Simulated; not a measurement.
# K2Tb2S4, PBE +U: a self-consistent calculation at fixed positions

Program: an electronic-structure code (development build), plane waves with its own PAW datasets. The cell is strained, with displaced atoms. It was generated, and needn't be a real material.

## Input

Lengths are in Å, energies in eV and positions fractional. Keys for the starting density, mixing and convergence are left out.

```yaml
crystal:
  lattice:
    - [6.032578, 3.514386, -0.049996]
    - [-2.005141, 3.504482, -0.019739]
    - [1.983625, 1.114706, 7.363716]
  atoms:
    - { symbol: K, position: [0.984459, 0.059959, 0.005323] }
    - { symbol: K, position: [0.486933, 0.533562, 0.010683] }
    - { symbol: Tb, position: [0.009616, 0.494333, 0.512746] }
    - { symbol: Tb, position: [0.50525, 0.04635, 0.50138] }
    - { symbol: S, position: [0.265332, 0.530654, 0.715258] }
    - { symbol: S, position: [0.754032, 0.986977, 0.694243] }
    - { symbol: S, position: [0.231885, 0.058214, 0.296607] }
    - { symbol: S, position: [0.727002, 0.477692, 0.308521] }
kpoints:
  mp_grid: { grid: [3, 5, 3], shift: [0.5, 0.5, 0.0] }
magnetization:
  spin_polarized: false
scf:
  occupations: { method: fermi_dirac }
hamiltonian:
  pseudopotentials: { kind: paw }
  xc: pbe
  hubbard:
    projectors: all-electron-ortho-atomic
    sites: [{ species: Tb, l: f, u_eff: 3.85 }]
basis:
  ecutwfc: 420
```

## Result

- Free energy: -26572.4414 eV per cell, -3321.5552 eV per atom (its zero depends on the PAW datasets)
- Energy extrapolated to zero smearing: -26572.4364 eV per cell
- Valence electrons: 80
- k-points at the start of the run: 23
- Spin: not polarised

Electrons near each atom are the smooth valence density's integral over a sphere (radii in Å: K 1.40, Tb 1.40, S 1.32). The spheres may overlap, only waves up to 11 Å⁻¹ are summed, and the values aren't ionic charges.

| Atom | Electrons |
|---|---|
| K 1 | 7.86 |
| K 2 | 7.86 |
| Tb 3 | 16.74 |
| Tb 4 | 16.80 |
| S 5 | 5.38 |
| S 6 | 5.41 |
| S 7 | 5.40 |
| S 8 | 5.42 |

Eigenvalues of the Hubbard occupation matrices (for one spin):

- Tb 3 4f: 0.01 0.04 0.08 1.00 1.00 1.00 1.00
- Tb 4 4f: 0.01 0.05 0.06 1.00 1.00 1.00 1.00

Long-wave Fourier components of the smooth valence density, as its integral over the cell times exp(-iG·r), in electrons:

| h k l | d, Å | Re | Im |
|---|---|---|---|
| 0 0 1 | 7.380 | -24.8 | 0.85 |
| 1 0 0 | 6.685 | -0.59 | -0.34 |
| 1 0 1 | 5.867 | 0.33 | 0.72 |
| 1 0 -1 | 4.367 | 0.12 | -1.41 |
| 0 1 0 | 4.037 | -1.04 | -6.43 |
| 1 0 2 | 3.715 | 0.39 | -0.94 |
| 0 0 2 | 3.690 | 26.2 | -2.96 |
| 0 1 -1 | 3.556 | 2.62 | 4.27 |
| 0 1 1 | 3.528 | -2.43 | 2.88 |
| 1 1 0 | 3.472 | -12.8 | 2.19 |
| 2 0 1 | 3.440 | -12.2 | 5.07 |
| 1 -1 0 | 3.440 | -12.7 | 2.56 |
| 2 0 0 | 3.342 | 23.1 | -1.22 |
| 1 1 1 | 3.328 | 22.8 | -7.29 |

This state isn't known to be the ground state.
